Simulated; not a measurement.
# Au2Ag2Te4, r2SCAN with spin-orbit coupling: a self-consistent calculation at fixed positions

Program: an electronic-structure code (development build), plane waves with its own PAW datasets. The cell is a crystal's, with a point defect. It was generated, and needn't be a real material.

## Input

Lengths are in Å, energies in eV and positions fractional. Keys for the starting density, mixing and convergence are left out.

```yaml
crystal:
  lattice:
    - [5.057893, -0.021044, 0.001529]
    - [-0.018149, 4.389735, 0.009221]
    - [0.007342, 0.015497, 7.388775]
  atoms:
    - { symbol: Au, position: [0.046818, 0.986364, 0.010374] }
    - { symbol: Ag, position: [0.039434, 0.964861, 0.507734] }
    - { symbol: Ag, position: [0.529931, 0.483354, 0.013191] }
    - { symbol: Au, position: [0.442954, 0.471182, 0.512796] }
    - { symbol: Te, position: [0.60681, 0.001342, 0.24358] }
    - { symbol: Te, position: [0.375162, 0.005461, 0.765354] }
    - { symbol: Te, position: [0.086267, 0.537516, 0.265879] }
    - { symbol: Te, position: [0.882652, 0.507417, 0.731535] }
kpoints:
  mp_grid: { grid: [4, 4, 3], shift: [0.5, 0.5, 0.0] }
magnetization:
  noncollinear: true
  spin_orbit: true
scf:
  occupations: { method: fermi_dirac }
hamiltonian:
  pseudopotentials: { kind: paw_fr }
  xc: r2scan
basis:
  ecutwfc: 500
```

## Result

- Free energy: -69399.1801 eV per cell, -8674.8975 eV per atom (its zero depends on the PAW datasets)
- Energy extrapolated to zero smearing: -69399.1086 eV per cell
- Valence electrons: 140
- k-points at the start of the run: 24
- Spin: spinor wavefunctions, with every site's spin moment under 0.01 μB

Electrons near each atom are the smooth valence density's integral over a sphere (radii in Å: Au 1.40, Ag 1.40, Te 1.40). The spheres may overlap, only waves up to 11 Å⁻¹ are summed, and the values aren't ionic charges.

| Atom | Electrons |
|---|---|
| Au 1 | 18.04 |
| Ag 2 | 18.31 |
| Ag 3 | 18.16 |
| Au 4 | 18.01 |
| Te 5 | 14.16 |
| Te 6 | 14.33 |
| Te 7 | 14.27 |
| Te 8 | 14.18 |

Long-wave Fourier components of the smooth valence density, as the integral over the cell of the density times exp(-iG·r), in electrons:

| h k l | d, Å | Re | Im |
|---|---|---|---|
| 0 0 1 | 7.389 | -1.14 | -0.42 |
| 1 0 0 | 5.058 | 1.47 | -10.1 |
| 0 1 0 | 4.390 | 0.22 | 3.23 |
| 1 0 1 | 4.176 | -2.87 | 6.11 |
| 1 0 -1 | 4.171 | -7.32 | 7.07 |
| 0 1 1 | 3.781 | 5.10 | -1.81 |
| 0 1 -1 | 3.767 | 0.42 | -0.97 |
| 0 0 2 | 3.694 | 12.4 | -6.84 |
| 1 -1 0 | 3.329 | 17.5 | -17.8 |
| 1 1 0 | 3.302 | 19.8 | 2.53 |
| 1 -1 -1 | 3.038 | -20.8 | -7.47 |
| 1 -1 1 | 3.032 | 22.6 | -1.20 |
| 1 1 1 | 3.019 | 26.1 | -9.99 |
| 1 1 -1 | 3.010 | -22.2 | -9.09 |

This state isn't known to be the ground state.
